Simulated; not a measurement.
# Cl4Be2, r2SCAN: a self-consistent calculation at fixed positions

Program: an electronic-structure code (development build), plane waves with its own PAW datasets. The cell is strained, with displaced atoms. It was generated, and needn't be a real material. It carries a charge of -1 e.

## Input

Lengths are in Å, energies in eV and positions fractional. Keys for the starting density, mixing and convergence are left out.

```yaml
crystal:
  lattice:
    - [-0.001656, -0.002169, 5.228981]
    - [5.296995, 0.006012, -0.001674]
    - [2.654904, 4.916564, -2.617363]
  atoms:
    - { symbol: Cl, position: [0.115318, 0.088963, 0.224822] }
    - { symbol: Cl, position: [0.892588, 0.906448, 0.774713] }
    - { symbol: Cl, position: [0.397968, 0.324715, 0.774955] }
    - { symbol: Cl, position: [0.601, 0.677116, 0.226262] }
    - { symbol: Be, position: [0.250137, 0.004034, 0.006494] }
    - { symbol: Be, position: [0.740656, 0.996819, 0.999687] }
kpoints:
  mp_grid: { grid: [4, 4, 4], shift: [0.5, 0.5, 0.5] }
magnetization:
  spin_polarized: false
scf:
  occupations: { method: fermi_dirac }
  lower_state_search: "off"
hamiltonian:
  pseudopotentials: { kind: paw }
  xc: r2scan
total_charge: -1
basis:
  ecutwfc: 500
```

## Result

- Free energy: -4523.1553 eV per cell, -753.8592 eV per atom (its zero depends on the PAW datasets)
- Energy extrapolated to zero smearing: -4523.1128 eV per cell
- Valence electrons: 33
- k-points at the start of the run: 32
- Spin: not polarised

Electrons near each atom are the smooth valence density's integral over a sphere (radii in Å: Cl 1.28, Be 1.31). The spheres may overlap, only waves up to 11 Å⁻¹ are summed, and the values aren't ionic charges.

| Atom | Electrons |
|---|---|
| Cl 1 | 6.39 |
| Cl 2 | 6.36 |
| Cl 3 | 6.37 |
| Cl 4 | 6.37 |
| Be 5 | 2.70 |
| Be 6 | 2.60 |

Long-wave Fourier components of the smooth valence density, as the integral over the cell of the density times exp(-iG·r), in electrons:

| h k l | d, Å | Re | Im |
|---|---|---|---|
| 0 0 1 | 4.912 | 5.67 | -0.05 |
| 0 1 1 | 4.667 | 6.47 | -0.20 |
| 0 1 0 | 4.658 | 6.30 | 0.15 |
| 1 0 -1 | 4.617 | 0.44 | -0.28 |
| 1 0 0 | 4.614 | -0.49 | -0.22 |
| 1 -1 -1 | 3.722 | -0.27 | -0.15 |
| 1 1 0 | 3.720 | 0.99 | -0.01 |
| 1 -1 -2 | 2.970 | -12.9 | 0.16 |
| 1 1 1 | 2.967 | -13.1 | 0.10 |
| 1 1 -1 | 2.964 | 13.2 | -0.09 |
| 1 -1 0 | 2.964 | 12.9 | -0.22 |
| 0 1 2 | 2.788 | -0.99 | -0.21 |
| 0 1 -1 | 2.783 | -1.03 | 0.09 |
| 1 0 -2 | 2.777 | 0.40 | 0.12 |

This state isn't known to be the ground state.
